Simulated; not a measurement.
# Fe2O2ClBr, ωPBEh: a self-consistent calculation at fixed positions

Program: an electronic-structure code (development build), plane waves with its own PAW datasets. The cell is a crystal's, with a point defect. It was generated, and needn't be a real material.

## Input

Lengths are in Å, energies in eV and positions fractional. Keys for the starting density, mixing and convergence are left out.

```yaml
crystal:
  lattice:
    - [3.783206, -0.018459, -0.0228]
    - [-0.016244, 3.2758, 0.001549]
    - [-0.046511, 0.003592, 7.68173]
  atoms:
    - { symbol: Fe, position: [0.985598, 0.516715, 0.085693], spin: 4.0 }
    - { symbol: Fe, position: [0.49172, 0.090318, 0.900715], spin: -4.0 }
    - { symbol: O, position: [0.006123, 0.965788, 0.919393] }
    - { symbol: O, position: [0.46262, 0.55016, 0.087662] }
    - { symbol: Cl, position: [0.033869, 0.980039, 0.320266] }
    - { symbol: Br, position: [0.536766, 0.48425, 0.680156] }
kpoints:
  mp_grid: { grid: [5, 6, 3], shift: [0, 0, 0] }
magnetization:
  spin_polarized: true
scf:
  occupations: { method: fermi_dirac }
hamiltonian:
  pseudopotentials: { kind: paw }
  xc: wpbeh
basis:
  ecutwfc: 420
```

## Result

- Free energy: -13960.7850 eV per cell, -2326.7975 eV per atom (its zero depends on the PAW datasets)
- Energy extrapolated to zero smearing: -13960.7850 eV per cell
- Valence electrons: 58
- k-points at the start of the run: 46
- Spin: collinear
- Total spin moment of the cell: about 0.0 μB

Electrons near each atom are the smooth valence density's integral over a sphere (radii in Å: Fe 1.40, O 0.95, Cl 1.28, Br 1.40). The spheres may overlap, only waves up to 11 Å⁻¹ are summed, and the values aren't ionic charges. The spin moments are the program's own, from other spheres that don't overlap.

| Atom | Electrons | Spin moment, μB |
|---|---|---|
| Fe 1 | 15.96 | 3.75 |
| Fe 2 | 15.98 | -3.73 |
| O 3 | 5.81 | -0.02 |
| O 4 | 5.79 | 0.04 |
| Cl 5 | 6.25 | 0.20 |
| Br 6 | 6.31 | -0.21 |

Long-wave Fourier components of the smooth valence density, as its integral over the cell times exp(-iG·r), in electrons:

| h k l | d, Å | Re | Im |
|---|---|---|---|
| 0 0 1 | 7.681 | 29.4 | 0.61 |
| 0 0 2 | 3.841 | 9.17 | 1.18 |
| 1 0 0 | 3.783 | 0.62 | -0.96 |
| 1 0 -1 | 3.410 | 1.53 | 14.2 |
| 1 0 1 | 3.377 | -0.65 | -15.5 |
| 0 1 0 | 3.276 | -0.99 | -2.44 |
| 0 1 1 | 3.014 | 3.12 | 7.85 |
| 0 1 -1 | 3.012 | -7.08 | -11.7 |
| 1 0 -2 | 2.712 | 0.19 | 7.92 |
| 1 0 2 | 2.679 | 3.04 | -8.37 |
| 0 0 3 | 2.560 | 0.96 | -0.32 |
| 0 1 2 | 2.493 | 3.89 | 26.3 |
| 0 1 -2 | 2.491 | -8.11 | -26.8 |
| 1 -1 0 | 2.488 | -6.55 | -8.15 |

This state isn't known to be the ground state. A hybrid can settle in a wrong state on a partly filled d or f shell, so these values are doubtful.
